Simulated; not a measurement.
# K2Sm2S4, r2SCAN +U: a self-consistent calculation at fixed positions

Program: an electronic-structure code (development build), plane waves with its own PAW datasets. The cell matches entry 2020010 of the Crystallography Open Database, at 0.972 times its volume per atom.

## Input

Lengths are in Å, energies in eV and positions fractional. Keys for the starting density, mixing and convergence are left out.

```yaml
crystal:
  lattice:
    - [2.03958209, -1.17755228, 14.45649285]
    - [-2.03958209, 1.17755228, 7.22824642]
    - [2.03958209, 3.53265683, 0.0]
  atoms:
    - { symbol: K, position: [0.0, 0.0, 0.0] }
    - { symbol: K, position: [0.5, 0.0, 0.5] }
    - { symbol: Sm, position: [0.0, 0.5, 0.5], spin: 5.0 }
    - { symbol: Sm, position: [0.5, 0.5, 0.0], spin: -5.0 }
    - { symbol: S, position: [0.2352, 0.2352, 0.0] }
    - { symbol: S, position: [0.7352, 0.2352, 0.5] }
    - { symbol: S, position: [0.2648, 0.7648, 0.5] }
    - { symbol: S, position: [0.7648, 0.7648, 0.0] }
kpoints:
  mp_grid: { grid: [3, 5, 5], shift: [0.5, 0.5, 0.0] }
magnetization:
  spin_polarized: true
scf:
  occupations: { method: methfessel_paxton, width: 0.0475 }
hamiltonian:
  pseudopotentials: { kind: paw }
  xc: r2scan
  hubbard:
    projectors: all-electron-ortho-atomic
    sites: [{ species: Sm, l: f, u_eff: 5.41 }]
basis:
  ecutwfc: 500
```

## Result

- Free energy: -23239.6582 eV per cell, -2904.9573 eV per atom (its zero depends on the PAW datasets)
- Energy extrapolated to zero smearing: -23239.6582 eV per cell
- Valence electrons: 74
- k-points at the start of the run: 38 (the crystal's symmetry wasn't imposed)
- Spin: collinear
- Total spin moment of the cell: about 0.0 μB

Electrons near each atom are the smooth valence density's integral over a sphere (radii in Å: K 1.40, Sm 1.40, S 1.32). The spheres may overlap, only waves up to 11 Å⁻¹ are summed, and the values aren't ionic charges. The spin moments are the program's own, from other spheres that don't overlap.

| Atom | Electrons | Spin moment, μB |
|---|---|---|
| K 1 | 7.86 | 0.00 |
| K 2 | 7.86 | 0.00 |
| Sm 3 | 13.55 | 5.02 |
| Sm 4 | 13.55 | -5.02 |
| S 5 | 5.43 | -0.02 |
| S 6 | 5.43 | 0.02 |
| S 7 | 5.43 | 0.02 |
| S 8 | 5.43 | -0.02 |

Long-wave Fourier components of the smooth valence density, as its integral over the cell times exp(-iG·r), in electrons:

| h k l | d, Å | Re | Im |
|---|---|---|---|
| 2 1 0 | 7.228 | -18.0 | 0.00 |
| 4 2 0 | 3.614 | 19.7 | 0.00 |
| 0 1 0 | 3.487 | -6.72 | 0.00 |
| 1 0 1 | 3.487 | -6.72 | 0.00 |
| 1 0 -1 | 3.487 | -6.71 | 0.00 |
| 2 0 0 | 3.359 | 17.3 | 0.00 |
| 1 1 -1 | 3.359 | 17.3 | 0.00 |
| 1 1 1 | 3.359 | 17.3 | 0.00 |
| 3 1 1 | 2.960 | 36.8 | 0.00 |
| 2 2 0 | 2.960 | 36.8 | 0.00 |
| 3 1 -1 | 2.960 | 36.7 | 0.00 |
| 4 1 0 | 2.739 | -2.27 | 0.00 |
| 3 2 -1 | 2.739 | -2.28 | 0.00 |
| 3 2 1 | 2.739 | -2.30 | 0.00 |

This state isn't known to be the ground state. An open f shell has many self-consistent states, and a run often ends in a higher one.
